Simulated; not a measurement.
# Ag2Ti2S4, PBE: a self-consistent calculation at fixed positions

Program: an electronic-structure code (development build), plane waves with its own PAW datasets. The cell is a known structure type with other elements put in, at an estimated volume. It was generated, and needn't be a real material.

## Input

Lengths are in Å, energies in eV and positions fractional. Keys for the starting density, mixing and convergence are left out.

```yaml
crystal:
  lattice:
    - [0.0, 5.536308, 0.0]
    - [5.536308, 0.0, 0.0]
    - [2.768154, 2.768154, -5.522918]
  atoms:
    - { symbol: Ag, position: [0.0, 0.0, 0.0] }
    - { symbol: Ag, position: [0.75, 0.25, 0.5] }
    - { symbol: Ti, position: [0.5, 0.5, 0.0], spin: 1, spin_axis: [0.31748, 0.70568, -0.63342] }
    - { symbol: Ti, position: [0.25, 0.75, 0.5], spin: 1, spin_axis: [-0.44587, 0.09932, 0.88957] }
    - { symbol: S, position: [0.375, 0.4107, 0.75] }
    - { symbol: S, position: [0.5893, 0.125, 0.25] }
    - { symbol: S, position: [0.875, 0.8393, 0.75] }
    - { symbol: S, position: [0.1607, 0.625, 0.25] }
kpoints:
  mp_grid: { grid: [4, 4, 3], shift: [0.5, 0.5, 0.5] }
magnetization:
  noncollinear: true
  spin_orbit: false
scf:
  occupations: { method: gaussian, width: 0.2645 }
hamiltonian:
  pseudopotentials: { kind: paw }
  xc: pbe
basis:
  ecutwfc: 420
```

## Result

- Free energy: -23794.4916 eV per cell, -2974.3114 eV per atom (its zero depends on the PAW datasets)
- Energy extrapolated to zero smearing: -23794.3918 eV per cell
- Valence electrons: 86
- k-points at the start of the run: 16
- Spin: spinor wavefunctions
- Total spin moment of the cell: about (-0.3, 1.7, 0.6) μB

Electrons near each atom are the smooth valence density's integral over a sphere (radii in Å: Ag 1.40, Ti 1.40, S 1.32). The spheres may overlap, only waves up to 11 Å⁻¹ are summed, and the values aren't ionic charges. The spin moments are the program's own, under a smooth weight round each atom that overlaps its neighbours', so an atom can show some of a neighbour's spin and they needn't add up to the total.

| Atom | Electrons | Spin moment (x, y, z), μB |
|---|---|---|
| Ag 1 | 18.09 | 0.00, 0.00, 0.00 |
| Ag 2 | 18.09 | 0.00, 0.00, 0.00 |
| Ti 3 | 11.25 | -0.10, 0.65, 0.21 |
| Ti 4 | 11.25 | -0.10, 0.65, 0.21 |
| S 5 | 5.55 | 0.00, 0.02, 0.01 |
| S 6 | 5.55 | 0.00, 0.02, 0.01 |
| S 7 | 5.55 | 0.00, 0.02, 0.01 |
| S 8 | 5.55 | 0.00, 0.02, 0.01 |

Long-wave Fourier components of the smooth valence density, as its integral over the cell times exp(-iG·r), in electrons:

| h k l | d, Å | Re | Im |
|---|---|---|---|
| 0 1 0 | 4.949 | 5.05 | -5.05 |
| 0 1 1 | 4.949 | 5.05 | 5.05 |
| 1 0 0 | 4.949 | 5.05 | 5.05 |
| 1 0 1 | 4.949 | 5.05 | -5.05 |
| 1 1 0 | 3.194 | 41.6 | 11.5 |
| 1 1 2 | 3.194 | 41.6 | -11.5 |
| 1 -1 1 | 3.194 | 41.6 | 11.5 |
| 1 -1 -1 | 3.194 | 41.6 | -11.5 |
| 0 1 2 | 3.066 | 6.32 | -6.32 |
| 0 1 -1 | 3.066 | 6.32 | 6.32 |
| 1 0 2 | 3.066 | 6.32 | 6.32 |
| 1 0 -1 | 3.066 | 6.32 | -6.32 |
| 0 2 1 | 2.768 | 28.9 | 0.00 |
| 2 0 1 | 2.768 | 28.9 | 0.00 |

This state isn't known to be the ground state.
